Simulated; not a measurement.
# Si10Ni2, r2SCAN: a self-consistent calculation at fixed positions

Program: an electronic-structure code (development build), plane waves with its own PAW datasets. The cell is a known structure type with other elements put in, then strained and with its atoms displaced. It was generated, and needn't be a real material.

## Input

Lengths are in Å, energies in eV and positions fractional. Keys for the starting density, mixing and convergence are left out.

```yaml
crystal:
  lattice:
    - [0.106698, 6.052846, 0.105737]
    - [6.206165, 0.106698, 0.00701]
    - [3.150993, 2.997756, -4.734568]
  atoms:
    - { symbol: Si, position: [0.989859, 0.966462, 0.0595] }
    - { symbol: Si, position: [0.483068, 0.473126, 0.030824] }
    - { symbol: Ni, position: [0.314744, 0.307623, 0.4125] }
    - { symbol: Ni, position: [0.746925, 0.777668, 0.495972] }
    - { symbol: Si, position: [0.809221, 0.261498, 0.724623] }
    - { symbol: Si, position: [0.295288, 0.490641, 0.727464] }
    - { symbol: Si, position: [0.483436, 0.989215, 0.706112] }
    - { symbol: Si, position: [0.018766, 0.788047, 0.721236] }
    - { symbol: Si, position: [0.754695, 0.521231, 0.273043] }
    - { symbol: Si, position: [0.173765, 0.720172, 0.24309] }
    - { symbol: Si, position: [0.025069, 0.187296, 0.271868] }
    - { symbol: Si, position: [0.509442, 0.023911, 0.262501] }
kpoints:
  mp_grid: { grid: [4, 4, 4], shift: [0.0, 0.0, 0.0] }
magnetization:
  spin_polarized: false
scf:
  occupations: { method: tetrahedron }
  lower_state_search: "off"
hamiltonian:
  pseudopotentials: { kind: paw }
  xc: r2scan
basis:
  ecutwfc: 500
```

## Result

- Free energy: -18073.8413 eV per cell, -1506.1534 eV per atom (its zero depends on the PAW datasets)
- Valence electrons: 76
- k-points at the start of the run: 36
- Spin: not polarised

Electrons near each atom are the smooth valence density's integral over a sphere (radii in Å: Si 1.40, Ni 1.38). The spheres may overlap, only waves up to 11 Å⁻¹ are summed, and the values aren't ionic charges.

| Atom | Electrons |
|---|---|
| Si 1 | 4.04 |
| Si 2 | 4.32 |
| Ni 3 | 18.30 |
| Ni 4 | 18.22 |
| Si 5 | 3.16 |
| Si 6 | 3.23 |
| Si 7 | 3.29 |
| Si 8 | 3.21 |
| Si 9 | 3.35 |
| Si 10 | 3.63 |
| Si 11 | 3.44 |
| Si 12 | 3.39 |

Long-wave Fourier components of the smooth valence density, as its integral over the cell times exp(-iG·r), in electrons:

| h k l | d, Å | Re | Im |
|---|---|---|---|
| 0 1 0 | 5.210 | -2.01 | 1.01 |
| 0 1 1 | 5.203 | -5.67 | -0.28 |
| 1 0 0 | 5.195 | -5.24 | 0.57 |
| 1 0 1 | 5.035 | -0.96 | -2.01 |
| 0 0 1 | 4.789 | -27.5 | -10.3 |
| 1 1 1 | 4.407 | 30.2 | -3.90 |
| 1 -1 0 | 4.257 | 29.0 | 1.16 |
| 1 1 0 | 3.286 | -21.2 | 13.2 |
| 1 -1 -1 | 3.219 | -21.7 | 6.28 |
| 1 1 2 | 3.202 | -24.3 | -4.42 |
| 1 -1 1 | 3.145 | -24.2 | -11.0 |
| 0 2 1 | 3.102 | 26.2 | -6.77 |
| 2 0 1 | 3.024 | 26.3 | -3.29 |
| 1 0 -1 | 2.864 | 10.7 | -5.38 |

This state isn't known to be the ground state.
